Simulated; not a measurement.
# Cu2CaS2, PBEsol with spin-orbit coupling: a self-consistent calculation at fixed positions

Program: an electronic-structure code (development build), plane waves with its own PAW datasets. The cell matches entry 4001658 of the Crystallography Open Database, at 0.991 times its volume per atom.

## Input

Lengths are in Å, energies in eV and positions fractional. Keys for the starting density, mixing and convergence are left out.

```yaml
crystal:
  lattice:
    - [3.92843027, 0.0, 0.0]
    - [-1.96421513, 3.40212032, 0.0]
    - [0.0, 0.0, 6.50384534]
  atoms:
    - { symbol: Cu, position: [0.3333, 0.6667, 0.37649], spin: 1, spin_axis: [0.0, 0.0, 1.0] }
    - { symbol: Cu, position: [0.6667, 0.3333, 0.62351], spin: 1, spin_axis: [0.0, 0.0, 1.0] }
    - { symbol: Ca, position: [0.0, 0.0, 0.0] }
    - { symbol: S, position: [0.3333, 0.6667, 0.7463] }
    - { symbol: S, position: [0.6667, 0.3333, 0.2537] }
kpoints:
  mp_grid: { grid: [5, 5, 3], shift: [0.0, 0.0, 0.0] }
magnetization:
  noncollinear: true
  spin_orbit: true
scf:
  occupations: { method: fermi_dirac, width: 0.0115 }
hamiltonian:
  pseudopotentials: { kind: paw_fr }
  xc: pbesol
basis:
  ecutwfc: 420
```

## Result

- Free energy: -16746.6819 eV per cell, -3349.3364 eV per atom (its zero depends on the PAW datasets)
- Energy extrapolated to zero smearing: -16746.6819 eV per cell
- Valence electrons: 60
- k-points at the start of the run: 24
- Spin: spinor wavefunctions, with every site's spin moment under 0.01 μB

Electrons near each atom are the smooth valence density's integral over a sphere (radii in Å: Cu 1.40, Ca 1.40, S 1.32). The spheres may overlap, only waves up to 11 Å⁻¹ are summed, and the values aren't ionic charges.

| Atom | Electrons |
|---|---|
| Cu 1 | 18.62 |
| Cu 2 | 18.62 |
| Ca 3 | 8.52 |
| S 4 | 5.46 |
| S 5 | 5.46 |

Long-wave Fourier components of the smooth valence density, as its integral over the cell times exp(-iG·r), in electrons:

| h k l | d, Å | Re | Im |
|---|---|---|---|
| 0 0 1 | 6.504 | -17.1 | 0.00 |
| 1 -1 0 | 3.402 | -12.3 | 0.00 |
| 1 0 0 | 3.402 | -12.3 | 0.00 |
| 0 1 0 | 3.402 | -12.3 | 0.00 |
| 0 0 2 | 3.252 | 0.57 | 0.00 |
| 1 -1 1 | 3.015 | 29.2 | 0.00 |
| 1 -1 -1 | 3.015 | 2.94 | 0.00 |
| 1 0 1 | 3.015 | 2.92 | 0.00 |
| 1 0 -1 | 3.015 | 29.2 | 0.00 |
| 0 1 1 | 3.015 | 29.2 | 0.00 |
| 0 1 -1 | 3.015 | 2.92 | 0.00 |
| 1 -1 2 | 2.351 | -16.4 | 0.00 |
| 1 -1 -2 | 2.351 | 27.8 | 0.00 |
| 1 0 2 | 2.351 | 27.8 | 0.00 |

This state isn't known to be the ground state.
